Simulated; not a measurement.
# Ti2N2Br2, r2SCAN with spin-orbit coupling: a self-consistent calculation at fixed positions

Program: an electronic-structure code (development build), plane waves with its own PAW datasets. The cell matches entry 1537489 of the Crystallography Open Database, at 0.979 times its volume per atom.

## Input

Lengths are in Å, energies in eV and positions fractional. Keys for the starting density, mixing and convergence are left out.

```yaml
crystal:
  lattice:
    - [3.898906, 0.0, 0.0]
    - [0.0, 3.325041, 0.0]
    - [0.0, 0.0, 8.272392]
  atoms:
    - { symbol: Ti, position: [0.0, 0.5, 0.08] }
    - { symbol: Ti, position: [0.5, 0.0, 0.92] }
    - { symbol: "N", position: [0.0, 0.0, 0.95] }
    - { symbol: "N", position: [0.5, 0.5, 0.05] }
    - { symbol: Br, position: [0.0, 0.0, 0.33] }
    - { symbol: Br, position: [0.5, 0.5, 0.67] }
kpoints:
  mp_grid: { grid: [5, 5, 2], shift: [0.5, 0.0, 0.0] }
magnetization:
  noncollinear: true
  spin_orbit: true
scf:
  occupations: { method: fermi_dirac }
hamiltonian:
  pseudopotentials: { kind: paw_fr }
  xc: r2scan
basis:
  ecutwfc: 500
```

## Result

- Free energy: -11365.0926 eV per cell, -1894.1821 eV per atom (its zero depends on the PAW datasets)
- Energy extrapolated to zero smearing: -11365.0914 eV per cell
- Valence electrons: 48
- k-points at the start of the run: 18
- Spin: spinor wavefunctions, with every site's spin moment under 0.01 μB

Electrons near each atom are the smooth valence density's integral over a sphere (radii in Å: Ti 1.40, N 1.02, Br 1.40). The spheres may overlap, only waves up to 11 Å⁻¹ are summed, and the values aren't ionic charges.

| Atom | Electrons |
|---|---|
| Ti 1 | 11.70 |
| Ti 2 | 11.70 |
| N 3 | 5.10 |
| N 4 | 5.10 |
| Br 5 | 6.11 |
| Br 6 | 6.11 |

Long-wave Fourier components of the smooth valence density, as its integral over the cell times exp(-iG·r), in electrons:

| h k l | d, Å | Re | Im |
|---|---|---|---|
| 0 0 1 | 8.272 | 22.3 | 0.00 |
| 0 0 2 | 4.136 | 11.4 | 0.00 |
| 1 0 1 | 3.527 | 0.00 | -11.7 |
| 1 0 -1 | 3.527 | 0.00 | 11.7 |
| 0 1 1 | 3.085 | 0.00 | 3.89 |
| 0 1 -1 | 3.085 | 0.00 | -3.89 |
| 1 0 2 | 2.837 | 0.00 | -3.49 |
| 1 0 -2 | 2.837 | 0.00 | 3.49 |
| 0 0 3 | 2.757 | 9.68 | 0.00 |
| 0 1 2 | 2.591 | 0.00 | 17.8 |
| 0 1 -2 | 2.591 | 0.00 | -17.8 |
| 1 1 0 | 2.530 | -2.53 | 0.00 |
| 1 -1 0 | 2.530 | -2.53 | 0.00 |
| 1 1 1 | 2.419 | -6.63 | 0.00 |

This state isn't known to be the ground state.
